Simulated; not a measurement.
# Te8Cu4Cl4, PBE: a self-consistent calculation at fixed positions

Program: an electronic-structure code (development build), plane waves with its own PAW datasets. The cell matches entry 2107068 of the Crystallography Open Database, at 1.005 times its volume per atom.

## Input

Lengths are in Å, energies in eV and positions fractional. Keys for the starting density, mixing and convergence are left out.

```yaml
crystal:
  lattice:
    - [8.22083129, 0.0, 0.0]
    - [0.0, 4.94331698, 0.0]
    - [-10.8069724, 0.0, 10.83719324]
  atoms:
    - { symbol: Te, position: [0.2958, 0.2795, 0.3587] }
    - { symbol: Te, position: [0.7042, 0.7795, 0.1413] }
    - { symbol: Te, position: [0.7042, 0.7205, 0.6413] }
    - { symbol: Te, position: [0.2958, 0.2205, 0.8587] }
    - { symbol: Cu, position: [0.3283, 0.6403, 0.2489] }
    - { symbol: Cu, position: [0.6717, 0.1403, 0.2511] }
    - { symbol: Cu, position: [0.6717, 0.3597, 0.7511] }
    - { symbol: Cu, position: [0.3283, 0.8597, 0.7489] }
    - { symbol: Te, position: [0.998, 0.498, 0.3652] }
    - { symbol: Te, position: [0.002, 0.998, 0.1348] }
    - { symbol: Te, position: [0.002, 0.502, 0.6348] }
    - { symbol: Te, position: [0.998, 0.002, 0.8652] }
    - { symbol: Cl, position: [0.3296, 0.3912, 0.1185] }
    - { symbol: Cl, position: [0.6704, 0.8912, 0.3815] }
    - { symbol: Cl, position: [0.6704, 0.6088, 0.8815] }
    - { symbol: Cl, position: [0.3296, 0.1088, 0.6185] }
kpoints:
  mp_grid: { grid: [3, 4, 2], shift: [0.0, 0.5, 0.5] }
magnetization:
  spin_polarized: true
scf:
  occupations: { method: gaussian, width: 0.1421 }
hamiltonian:
  pseudopotentials: { kind: paw }
  xc: pbe
basis:
  ecutwfc: 420
```

## Result

- Free energy: -86662.4493 eV per cell, -5416.4031 eV per atom (its zero depends on the PAW datasets)
- Energy extrapolated to zero smearing: -86662.4493 eV per cell
- Valence electrons: 232
- k-points at the start of the run: 6
- Spin: collinear, with every site's spin moment under 0.01 μB

Electrons near each atom are the smooth valence density's integral over a sphere (radii in Å: Te 1.40, Cu 1.40, Cl 1.28). The spheres may overlap, only waves up to 11 Å⁻¹ are summed, and the values aren't ionic charges.

| Atom | Electrons |
|---|---|
| Te 1 | 14.08 |
| Te 2 | 14.08 |
| Te 3 | 14.08 |
| Te 4 | 14.08 |
| Cu 5 | 18.54 |
| Cu 6 | 18.54 |
| Cu 7 | 18.54 |
| Cu 8 | 18.54 |
| Te 9 | 14.07 |
| Te 10 | 14.07 |
| Te 11 | 14.07 |
| Te 12 | 14.07 |
| Cl 13 | 6.24 |
| Cl 14 | 6.24 |
| Cl 15 | 6.24 |
| Cl 16 | 6.24 |

Long-wave Fourier components of the smooth valence density, as its integral over the cell times exp(-iG·r), in electrons:

| h k l | d, Å | Re | Im |
|---|---|---|---|
| 1 0 -2 | 7.294 | -0.97 | 0.00 |
| 1 0 0 | 5.821 | -5.59 | 0.00 |
| 0 0 2 | 5.419 | -84.6 | 0.00 |
| 0 1 1 | 4.497 | 25.6 | 0.00 |
| 0 1 -1 | 4.497 | 25.6 | 0.00 |
| 1 1 -1 | 4.205 | -16.8 | 0.00 |
| 1 -1 -1 | 4.205 | -16.8 | 0.00 |
| 1 1 -2 | 4.092 | -29.7 | 0.00 |
| 1 -1 -2 | 4.092 | 29.7 | 0.00 |
| 2 0 -2 | 3.998 | 46.0 | 0.00 |
| 1 1 0 | 3.768 | -8.20 | 0.00 |
| 1 -1 0 | 3.768 | 8.20 | 0.00 |
| 0 1 2 | 3.652 | 31.8 | 0.00 |
| 0 1 -2 | 3.652 | -31.8 | 0.00 |

This state isn't known to be the ground state.
